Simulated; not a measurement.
# K2MoMgO6, PBE with spin-orbit coupling: a self-consistent calculation at fixed positions

Program: an electronic-structure code (development build), plane waves with its own PAW datasets. The cell is a known structure type with other elements put in, at an estimated volume. It was generated, and needn't be a real material.

## Input

Lengths are in Å, energies in eV and positions fractional. Keys for the starting density, mixing and convergence are left out.

```yaml
crystal:
  lattice:
    - [0.000385, 5.79499, 0.0]
    - [5.795552, 0.0, 0.0]
    - [2.895975, 2.896829, -4.122392]
  atoms:
    - { symbol: K, position: [0.2477, 0.7505, 0.5028] }
    - { symbol: K, position: [0.7523, 0.2495, 0.4972] }
    - { symbol: Mo, position: [0.0, 0.0, 0.0] }
    - { symbol: Mg, position: [0.5, 0.5, 0.0] }
    - { symbol: O, position: [0.25133, 0.23293, 0.51034] }
    - { symbol: O, position: [0.74867, 0.76707, 0.48966] }
    - { symbol: O, position: [0.20984, 0.26875, 0.009] }
    - { symbol: O, position: [0.79016, 0.73125, 0.991] }
    - { symbol: O, position: [0.27428, 0.78411, 0.98446] }
    - { symbol: O, position: [0.72572, 0.21589, 0.01554] }
kpoints:
  mp_grid: { grid: [4, 4, 5], shift: [0.5, 0.5, 0.5] }
magnetization:
  noncollinear: true
  spin_orbit: true
scf:
  occupations: { method: gaussian, width: 0.165 }
hamiltonian:
  pseudopotentials: { kind: paw_fr }
  xc: pbe
basis:
  ecutwfc: 420
```

## Result

- Free energy: -13363.1030 eV per cell, -1336.3103 eV per atom (its zero depends on the PAW datasets)
- Energy extrapolated to zero smearing: -13363.0445 eV per cell
- Valence electrons: 78
- k-points at the start of the run: 40
- Spin: spinor wavefunctions, with every site's spin moment under 0.01 μB

Electrons near each atom are the smooth valence density's integral over a sphere (radii in Å: K 1.40, Mo 1.40, Mg 1.40, O 0.95). The spheres may overlap, only waves up to 11 Å⁻¹ are summed, and the values aren't ionic charges.

| Atom | Electrons |
|---|---|
| K 1 | 7.88 |
| K 2 | 7.88 |
| Mo 3 | 12.93 |
| Mg 4 | 9.48 |
| O 5 | 5.55 |
| O 6 | 5.55 |
| O 7 | 5.56 |
| O 8 | 5.56 |
| O 9 | 5.56 |
| O 10 | 5.56 |

Long-wave Fourier components of the smooth valence density, as its integral over the cell times exp(-iG·r), in electrons:

| h k l | d, Å | Re | Im |
|---|---|---|---|
| 0 1 0 | 4.742 | 4.32 | 0.00 |
| 1 0 0 | 4.741 | 3.24 | 0.00 |
| 1 0 1 | 4.741 | 4.43 | 0.00 |
| 0 1 1 | 4.740 | 0.71 | 0.00 |
| 0 0 1 | 4.122 | 15.2 | 0.00 |
| 1 1 1 | 4.098 | 14.8 | 0.00 |
| 1 -1 0 | 4.098 | 14.4 | 0.00 |
| 1 1 0 | 2.907 | 14.8 | 0.00 |
| 1 -1 1 | 2.906 | 15.1 | 0.00 |
| 1 -1 -1 | 2.906 | 14.5 | 0.00 |
| 1 1 2 | 2.906 | 15.2 | 0.00 |
| 0 2 1 | 2.898 | 16.0 | 0.00 |
| 2 0 1 | 2.897 | 16.3 | 0.00 |
| 0 1 -1 | 2.484 | 0.18 | 0.00 |

A later search on this cell and these settings reached a state 10 meV per atom lower, so the state above isn't the ground state.
